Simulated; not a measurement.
# Au8Y6, a composed functional: a self-consistent calculation at fixed positions

Program: an electronic-structure code (development build), plane waves with its own PAW datasets. The cell is strained, with displaced atoms. It was generated, and needn't be a real material.

## Input

Lengths are in Å, energies in eV and positions fractional. Keys for the starting density, mixing and convergence are left out.

```yaml
crystal:
  lattice:
    - [6.725371, 4.023031, 2.011039]
    - [-6.791137, 4.148139, 1.989306]
    - [0.075463, -8.132349, 1.924842]
  atoms:
    - { symbol: Au, position: [0.438487, 0.745274, 0.921368] }
    - { symbol: Au, position: [0.930805, 0.434882, 0.745981] }
    - { symbol: Au, position: [0.795439, 0.929727, 0.433196] }
    - { symbol: Au, position: [0.581364, 0.259173, 0.069165] }
    - { symbol: Au, position: [0.071213, 0.578371, 0.22127] }
    - { symbol: Au, position: [0.220192, 0.074204, 0.54842] }
    - { symbol: Au, position: [0.010999, 0.997508, 0.015815] }
    - { symbol: Au, position: [0.475254, 0.50756, 0.496071] }
    - { symbol: "Y", position: [0.261426, 0.393925, 0.016004] }
    - { symbol: "Y", position: [0.995929, 0.263779, 0.376454] }
    - { symbol: "Y", position: [0.377507, 0.997773, 0.253042] }
    - { symbol: "Y", position: [0.686241, 0.567399, 0.944894] }
    - { symbol: "Y", position: [0.972642, 0.724754, 0.59717] }
    - { symbol: "Y", position: [0.634208, 0.015614, 0.757277] }
kpoints:
  mp_grid: { grid: [4, 4, 4], shift: [0.5, 0.0, 0.0] }
magnetization:
  spin_polarized: false
scf:
  occupations: { method: fermi_dirac }
  lower_state_search: "off"
hamiltonian:
  pseudopotentials: { kind: paw }
  xc: { exchange: r2scan, correlation: pbe }
basis:
  ecutwfc: 500
```

## Result

- Free energy: -128460.1094 eV per cell, -9175.7221 eV per atom (its zero depends on the PAW datasets)
- Energy extrapolated to zero smearing: -128459.9662 eV per cell
- Valence electrons: 218
- k-points at the start of the run: 32
- Spin: not polarised

Electrons near each atom are the smooth valence density's integral over a sphere (radii in Å: Au 1.40, Y 1.40). The spheres may overlap, only waves up to 11 Å⁻¹ are summed, and the values aren't ionic charges.

| Atom | Electrons |
|---|---|
| Au 1 | 17.91 |
| Au 2 | 17.91 |
| Au 3 | 17.94 |
| Au 4 | 17.93 |
| Au 5 | 17.91 |
| Au 6 | 17.95 |
| Au 7 | 18.00 |
| Au 8 | 17.87 |
| Y 9 | 8.77 |
| Y 10 | 8.81 |
| Y 11 | 8.77 |
| Y 12 | 8.83 |
| Y 13 | 8.76 |
| Y 14 | 8.77 |

Long-wave Fourier components of the smooth valence density, as its integral over the cell times exp(-iG·r), in electrons:

| h k l | d, Å | Re | Im |
|---|---|---|---|
| 0 1 -1 | 7.032 | -3.74 | 4.47 |
| 1 0 -1 | 6.920 | -2.72 | 5.89 |
| 1 -1 0 | 6.757 | 6.54 | 1.08 |
| 0 1 0 | 5.312 | -1.06 | -0.60 |
| 1 0 0 | 5.309 | 8.99 | -0.92 |
| 0 0 1 | 5.304 | 4.66 | -1.72 |
| 1 1 -1 | 4.280 | -12.8 | 2.47 |
| 1 -1 1 | 4.195 | -22.9 | -2.53 |
| 1 -1 -1 | 4.150 | -17.0 | -0.13 |
| 1 1 -2 | 4.072 | 30.4 | -1.63 |
| 1 -2 1 | 3.973 | 27.8 | 3.17 |
| 2 -1 -1 | 3.912 | 19.4 | 2.33 |
| 0 2 -1 | 3.633 | -16.8 | 2.97 |
| 0 1 -2 | 3.625 | 36.5 | -3.93 |

This state isn't known to be the ground state.
